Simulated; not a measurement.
# O6YbY2Re, r2SCAN +U: a self-consistent calculation at fixed positions

Program: an electronic-structure code (development build), plane waves with its own PAW datasets. The cell is a known structure type with other elements put in, at an estimated volume. It was generated, and needn't be a real material.

## Input

Lengths are in Å, energies in eV and positions fractional. Keys for the starting density, mixing and convergence are left out.

```yaml
crystal:
  lattice:
    - [0.0, 3.993137, 3.993137]
    - [3.993137, 0.0, 3.993137]
    - [3.993137, 3.993137, 0.0]
  atoms:
    - { symbol: O, position: [0.75, 0.25, 0.25] }
    - { symbol: O, position: [0.25, 0.75, 0.25] }
    - { symbol: O, position: [0.25, 0.75, 0.75] }
    - { symbol: O, position: [0.75, 0.25, 0.75] }
    - { symbol: O, position: [0.25, 0.25, 0.75] }
    - { symbol: O, position: [0.75, 0.75, 0.25] }
    - { symbol: Yb, position: [0.5, 0.5, 0.5], spin: 1.0 }
    - { symbol: "Y", position: [0.25, 0.25, 0.25] }
    - { symbol: "Y", position: [0.75, 0.75, 0.75] }
    - { symbol: Re, position: [0.0, 0.0, 0.0], spin: -2.0 }
kpoints:
  mp_grid: { grid: [4, 4, 4], shift: [0.0, 0.0, 0.0] }
magnetization:
  spin_polarized: true
scf:
  occupations: { method: gaussian, width: 0.0504 }
hamiltonian:
  pseudopotentials: { kind: paw }
  xc: r2scan
  hubbard:
    projectors: all-electron-ortho-atomic
    sites:
      - { species: Re, l: d, u_eff: 1.56 }
      - { species: Yb, l: f, u_eff: 4.07 }
    double_counting: amf
basis:
  ecutwfc: 500
```

## Result

- Free energy: -35827.6555 eV per cell, -3582.7655 eV per atom (its zero depends on the PAW datasets)
- Energy extrapolated to zero smearing: -35827.6545 eV per cell
- Valence electrons: 97
- k-points at the start of the run: 36 (the crystal's symmetry wasn't imposed)
- Spin: collinear
- Total spin moment of the cell: about -1.8 μB

Electrons near each atom are the smooth valence density's integral over a sphere (radii in Å: O 0.95, Yb 1.40, Y 1.40, Re 1.40). The spheres may overlap, only waves up to 11 Å⁻¹ are summed, and the values aren't ionic charges. The spin moments are the program's own, from other spheres that don't overlap.

| Atom | Electrons | Spin moment, μB |
|---|---|---|
| O 1 | 5.81 | -0.07 |
| O 2 | 5.81 | -0.07 |
| O 3 | 5.81 | -0.07 |
| O 4 | 5.81 | -0.07 |
| O 5 | 5.81 | -0.07 |
| O 6 | 5.81 | -0.07 |
| Yb 7 | 23.33 | 0.96 |
| Y 8 | 8.58 | -0.06 |
| Y 9 | 8.58 | -0.06 |
| Re 10 | 14.35 | -1.17 |

Long-wave Fourier components of the smooth valence density, as its integral over the cell times exp(-iG·r), in electrons:

| h k l | d, Å | Re | Im |
|---|---|---|---|
| 0 1 0 | 4.611 | -8.67 | 0.00 |
| 1 0 0 | 4.611 | -8.67 | 0.00 |
| 0 0 1 | 4.611 | -8.67 | 0.00 |
| 1 1 1 | 4.611 | -8.67 | 0.00 |
| 1 1 0 | 3.993 | 26.2 | 0.00 |
| 0 1 1 | 3.993 | 26.2 | 0.00 |
| 1 0 1 | 3.993 | 26.2 | 0.00 |
| 1 -1 0 | 2.824 | 24.3 | 0.00 |
| 0 1 -1 | 2.824 | 24.3 | 0.00 |
| 1 0 -1 | 2.824 | 24.3 | 0.00 |
| 1 2 1 | 2.824 | 24.3 | 0.00 |
| 2 1 1 | 2.824 | 24.3 | 0.00 |
| 1 1 2 | 2.824 | 24.3 | 0.00 |
| 0 2 1 | 2.408 | -7.73 | 0.00 |

This state isn't known to be the ground state.
